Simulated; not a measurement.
# Cd2PdAuS4Cs2, r2SCAN: a self-consistent calculation at fixed positions

Program: an electronic-structure code (development build), plane waves with its own PAW datasets. The cell is a crystal's, with a point defect. It was generated, and needn't be a real material.

## Input

Lengths are in Å, energies in eV and positions fractional. Keys for the starting density, mixing and convergence are left out.

```yaml
crystal:
  lattice:
    - [6.452755, -0.051006, -0.056087]
    - [3.280825, -6.829198, 0.023243]
    - [0.051431, 0.044057, -6.011324]
  atoms:
    - { symbol: Cd, position: [0.748647, 0.015271, 0.497229] }
    - { symbol: Cd, position: [0.246481, 0.005144, 0.54523] }
    - { symbol: Pd, position: [0.494402, 0.006749, 0.038485] }
    - { symbol: Au, position: [0.994714, 0.013263, 0.96959] }
    - { symbol: S, position: [0.589905, 0.80328, 0.724218] }
    - { symbol: S, position: [0.851472, 0.266244, 0.718799] }
    - { symbol: S, position: [0.384053, 0.198804, 0.302584] }
    - { symbol: S, position: [0.087824, 0.787353, 0.316085] }
    - { symbol: Cs, position: [0.249172, 0.478726, 0.762749] }
    - { symbol: Cs, position: [0.757173, 0.500113, 0.252741] }
kpoints:
  mp_grid: { grid: [3, 3, 3], shift: [0.0, 0.0, 0.5] }
magnetization:
  spin_polarized: false
scf:
  occupations: { method: fermi_dirac }
  lower_state_search: "off"
hamiltonian:
  pseudopotentials: { kind: paw }
  xc: r2scan
total_charge: 1
basis:
  ecutwfc: 500
```

## Result

- Free energy: -51695.0555 eV per cell, -5169.5055 eV per atom (its zero depends on the PAW datasets)
- Energy extrapolated to zero smearing: -51694.9547 eV per cell
- Valence electrons: 118
- k-points at the start of the run: 14
- Spin: not polarised

Electrons near each atom are the smooth valence density's integral over a sphere (radii in Å: Cd 1.40, Pd 1.40, Au 1.40, S 1.32, Cs 1.40). The spheres may overlap, only waves up to 11 Å⁻¹ are summed, and the values aren't ionic charges.

| Atom | Electrons |
|---|---|
| Cd 1 | 18.84 |
| Cd 2 | 18.82 |
| Pd 3 | 17.46 |
| Au 4 | 17.77 |
| S 5 | 5.38 |
| S 6 | 5.35 |
| S 7 | 5.68 |
| S 8 | 5.28 |
| Cs 9 | 6.67 |
| Cs 10 | 6.67 |

Long-wave Fourier components of the smooth valence density, as its integral over the cell times exp(-iG·r), in electrons:

| h k l | d, Å | Re | Im |
|---|---|---|---|
| 0 1 0 | 6.803 | 59.8 | -5.49 |
| 0 0 1 | 6.010 | -7.96 | 4.53 |
| 1 1 0 | 5.866 | -0.16 | -1.29 |
| 1 0 0 | 5.793 | 0.56 | 0.72 |
| 0 1 -1 | 4.538 | -5.49 | -2.56 |
| 0 1 1 | 4.471 | -3.28 | 2.50 |
| 1 0 1 | 4.218 | 4.73 | 4.38 |
| 1 1 1 | 4.218 | 3.92 | 4.55 |
| 1 1 -1 | 4.178 | -5.52 | -7.72 |
| 1 0 -1 | 4.126 | -4.56 | -5.13 |
| 1 2 0 | 3.739 | 1.05 | -0.47 |
| 1 -1 0 | 3.682 | -2.09 | -0.87 |
| 0 2 0 | 3.401 | 50.3 | -3.81 |
| 2 1 0 | 3.226 | 14.9 | 3.41 |

This state isn't known to be the ground state.
